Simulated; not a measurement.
# K2Zn2Sb2, r2SCAN: a self-consistent calculation at fixed positions

Program: an electronic-structure code (development build), plane waves with its own PAW datasets. The cell is a known structure type with other elements put in, at an estimated volume, with no exact symmetry. It was generated, and needn't be a real material.

## Input

Lengths are in Å, energies in eV and positions fractional. Keys for the starting density, mixing and convergence are left out.

```yaml
crystal:
  lattice:
    - [4.53315569, 0.01422106, 0.0377565]
    - [-2.25426204, 3.75140516, -0.1352629]
    - [0.09134825, -0.32514056, 10.58091594]
  atoms:
    - { symbol: K, position: [0.964656, 0.024525, 0.008931] }
    - { symbol: K, position: [0.999807, 0.072811, 0.496954] }
    - { symbol: Zn, position: [0.31283, 0.628688, 0.760732] }
    - { symbol: Zn, position: [0.71988, 0.391324, 0.227823] }
    - { symbol: Sb, position: [0.269692, 0.694117, 0.24976] }
    - { symbol: Sb, position: [0.7182, 0.35829, 0.746615] }
kpoints:
  mp_grid: { grid: [5, 5, 2], shift: [0.5, 0.0, 0.0] }
magnetization:
  spin_polarized: false
scf:
  occupations: { method: fermi_dirac, width: 0.0221 }
  lower_state_search: "off"
hamiltonian:
  pseudopotentials: { kind: paw }
  xc: r2scan
basis:
  ecutwfc: 500
```

## Result

- Free energy: -22735.9845 eV per cell, -3789.3307 eV per atom (its zero depends on the PAW datasets)
- Energy extrapolated to zero smearing: -22735.9845 eV per cell
- Valence electrons: 72
- k-points at the start of the run: 26
- Spin: not polarised

Electrons near each atom are the smooth valence density's integral over a sphere (radii in Å: K 1.40, Zn 1.40, Sb 1.40). The spheres may overlap, only waves up to 11 Å⁻¹ are summed, and the values aren't ionic charges.

| Atom | Electrons |
|---|---|
| K 1 | 7.85 |
| K 2 | 7.83 |
| Zn 3 | 11.38 |
| Zn 4 | 11.54 |
| Sb 5 | 13.42 |
| Sb 6 | 13.30 |

Long-wave Fourier components of the smooth valence density, as the integral over the cell of the density times exp(-iG·r), in electrons:

| h k l | d, Å | Re | Im |
|---|---|---|---|
| 0 0 1 | 10.565 | 2.10 | -0.53 |
| 0 0 2 | 5.282 | -31.3 | -2.57 |
| 1 0 0 | 3.893 | 3.23 | 1.77 |
| 1 -1 0 | 3.868 | -13.6 | 1.89 |
| 0 1 0 | 3.753 | -12.7 | -0.98 |
| 1 -1 1 | 3.688 | -4.14 | 2.01 |
| 1 0 -1 | 3.673 | 2.34 | 4.83 |
| 1 0 1 | 3.632 | -3.43 | -1.32 |
| 0 1 -1 | 3.607 | -5.92 | 4.11 |
| 1 -1 -1 | 3.579 | 3.15 | -3.60 |
| 0 0 3 | 3.522 | -5.03 | -1.86 |
| 0 1 1 | 3.470 | 4.10 | -1.05 |
| 1 -1 2 | 3.192 | 28.1 | 7.25 |
| 1 0 -2 | 3.160 | 14.3 | 1.34 |

This state isn't known to be the ground state.
